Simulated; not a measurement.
# Sr2Pt6Al4, PBE: a self-consistent calculation at fixed positions

Program: an electronic-structure code (development build), plane waves with its own PAW datasets. The cell is disordered. It was generated, and needn't be a real material.

## Input

Lengths are in Å, energies in eV and positions fractional. Keys for the starting density, mixing and convergence are left out.

```yaml
crystal:
  lattice:
    - [6.745486, -0.361067, 0.163121]
    - [-0.237514, 5.45251, -0.023548]
    - [0.432729, -0.934956, 6.054551]
  atoms:
    - { symbol: Sr, position: [0.708122, 0.76638, 0.2625] }
    - { symbol: Sr, position: [0.256113, 0.283763, 0.82022] }
    - { symbol: Pt, position: [0.852578, 0.449229, 0.856648] }
    - { symbol: Pt, position: [0.520937, 0.265573, 0.163866] }
    - { symbol: Pt, position: [0.940551, 0.233663, 0.193895] }
    - { symbol: Pt, position: [0.636936, 0.238206, 0.546613] }
    - { symbol: Pt, position: [0.117839, 0.806848, 0.047403] }
    - { symbol: Pt, position: [0.990819, 0.881423, 0.602953] }
    - { symbol: Al, position: [0.700869, 0.983705, 0.871201] }
    - { symbol: Al, position: [0.207394, 0.552847, 0.326274] }
    - { symbol: Al, position: [0.307001, 0.990316, 0.38521] }
    - { symbol: Al, position: [0.323393, 0.761457, 0.68367] }
kpoints:
  mp_grid: { grid: [3, 4, 3], shift: [0.5, 0.0, 0.5] }
magnetization:
  spin_polarized: false
scf:
  occupations: { method: fermi_dirac }
  lower_state_search: "off"
hamiltonian:
  pseudopotentials: { kind: paw }
  xc: pbe
basis:
  ecutwfc: 420
```

## Result

- Free energy: -84379.4889 eV per cell, -7031.6241 eV per atom (its zero depends on the PAW datasets)
- Energy extrapolated to zero smearing: -84379.3942 eV per cell
- Valence electrons: 140
- k-points at the start of the run: 19
- Spin: not polarised

Electrons near each atom are the smooth valence density's integral over a sphere (radii in Å: Sr 1.40, Pt 1.40, Al 1.40). The spheres may overlap, only waves up to 11 Å⁻¹ are summed, and the values aren't ionic charges.

| Atom | Electrons |
|---|---|
| Sr 1 | 8.32 |
| Sr 2 | 8.34 |
| Pt 3 | 17.01 |
| Pt 4 | 17.16 |
| Pt 5 | 17.04 |
| Pt 6 | 17.07 |
| Pt 7 | 17.11 |
| Pt 8 | 17.09 |
| Al 9 | 2.30 |
| Al 10 | 2.43 |
| Al 11 | 2.65 |
| Al 12 | 2.42 |

Long-wave Fourier components of the smooth valence density, as its integral over the cell times exp(-iG·r), in electrons:

| h k l | d, Å | Re | Im |
|---|---|---|---|
| 1 0 0 | 6.699 | 22.0 | 18.9 |
| 0 0 1 | 6.039 | 11.7 | -7.10 |
| 0 1 0 | 5.370 | 4.48 | -22.9 |
| 1 0 1 | 4.697 | 12.5 | -0.83 |
| 1 -1 0 | 4.369 | -11.8 | -33.6 |
| 0 1 -1 | 4.353 | -5.38 | 5.73 |
| 1 0 -1 | 4.301 | 8.50 | -20.2 |
| 1 1 0 | 4.031 | 24.0 | 14.8 |
| 1 -1 1 | 3.889 | 2.62 | -4.12 |
| 0 1 1 | 3.742 | -19.8 | -5.98 |
| 1 1 -1 | 3.450 | -6.88 | -8.14 |
| 2 0 0 | 3.349 | 16.1 | -7.82 |
| 1 -1 -1 | 3.270 | -16.8 | -2.68 |
| 1 1 1 | 3.264 | -4.74 | -17.8 |

This state isn't known to be the ground state.
